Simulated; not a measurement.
# Sn4Cd4K2, r2SCAN: a self-consistent calculation at fixed positions

Program: an electronic-structure code (development build), plane waves with its own PAW datasets. The cell is a known structure type with other elements put in, at an estimated volume. It was generated, and needn't be a real material.

## Input

Lengths are in Å, energies in eV and positions fractional. Keys for the starting density, mixing and convergence are left out.

```yaml
crystal:
  lattice:
    - [4.966468, 0.0, 0.0]
    - [0.0, 4.966468, 0.0]
    - [0.0, 0.0, 11.997885]
  atoms:
    - { symbol: Sn, position: [0.0, 0.5, 0.866] }
    - { symbol: Sn, position: [0.5, 0.0, 0.134] }
    - { symbol: Cd, position: [0.0, 0.5, 0.614] }
    - { symbol: Cd, position: [0.5, 0.0, 0.386] }
    - { symbol: K, position: [0.0, 0.5, 0.248] }
    - { symbol: K, position: [0.5, 0.0, 0.752] }
    - { symbol: Sn, position: [0.0, 0.0, 0.5] }
    - { symbol: Sn, position: [0.5, 0.5, 0.5] }
    - { symbol: Cd, position: [0.0, 0.0, 0.0] }
    - { symbol: Cd, position: [0.5, 0.5, 0.0] }
kpoints:
  mp_grid: { grid: [4, 4, 2], shift: [0.0, 0.0, 0.0] }
magnetization:
  spin_polarized: false
scf:
  occupations: { method: gaussian, width: 0.0161 }
  lower_state_search: "off"
hamiltonian:
  pseudopotentials: { kind: paw }
  xc: r2scan
basis:
  ecutwfc: 500
```

## Result

- Free energy: -60313.5145 eV per cell, -6031.3515 eV per atom (its zero depends on the PAW datasets)
- Energy extrapolated to zero smearing: -60313.5138 eV per cell
- Valence electrons: 154
- k-points at the start of the run: 12
- Spin: not polarised

Electrons near each atom are the smooth valence density's integral over a sphere (radii in Å: Sn 1.40, Cd 1.40, K 1.40). The spheres may overlap, only waves up to 11 Å⁻¹ are summed, and the values aren't ionic charges.

| Atom | Electrons |
|---|---|
| Sn 1 | 12.22 |
| Sn 2 | 12.22 |
| Cd 3 | 18.83 |
| Cd 4 | 18.83 |
| K 5 | 7.82 |
| K 6 | 7.82 |
| Sn 7 | 12.26 |
| Sn 8 | 12.26 |
| Cd 9 | 18.71 |
| Cd 10 | 18.71 |

Long-wave Fourier components of the smooth valence density, as its integral over the cell times exp(-iG·r), in electrons:

| h k l | d, Å | Re | Im |
|---|---|---|---|
| 0 0 1 | 11.998 | 0.79 | 0.00 |
| 0 0 2 | 5.999 | 46.9 | 0.00 |
| 0 1 1 | 4.589 | 0.00 | -24.6 |
| 0 1 -1 | 4.589 | 0.00 | 24.6 |
| 1 0 1 | 4.589 | 0.00 | 24.6 |
| 1 0 -1 | 4.589 | 0.00 | -24.6 |
| 0 0 3 | 3.999 | 11.8 | 0.00 |
| 0 1 2 | 3.826 | 0.00 | 11.5 |
| 0 1 -2 | 3.826 | 0.00 | -11.5 |
| 1 0 2 | 3.826 | 0.00 | -11.5 |
| 1 0 -2 | 3.826 | 0.00 | 11.5 |
| 1 1 0 | 3.512 | -11.3 | 0.00 |
| 1 -1 0 | 3.512 | -11.3 | 0.00 |
| 1 1 1 | 3.370 | 20.8 | 0.00 |

This state isn't known to be the ground state.
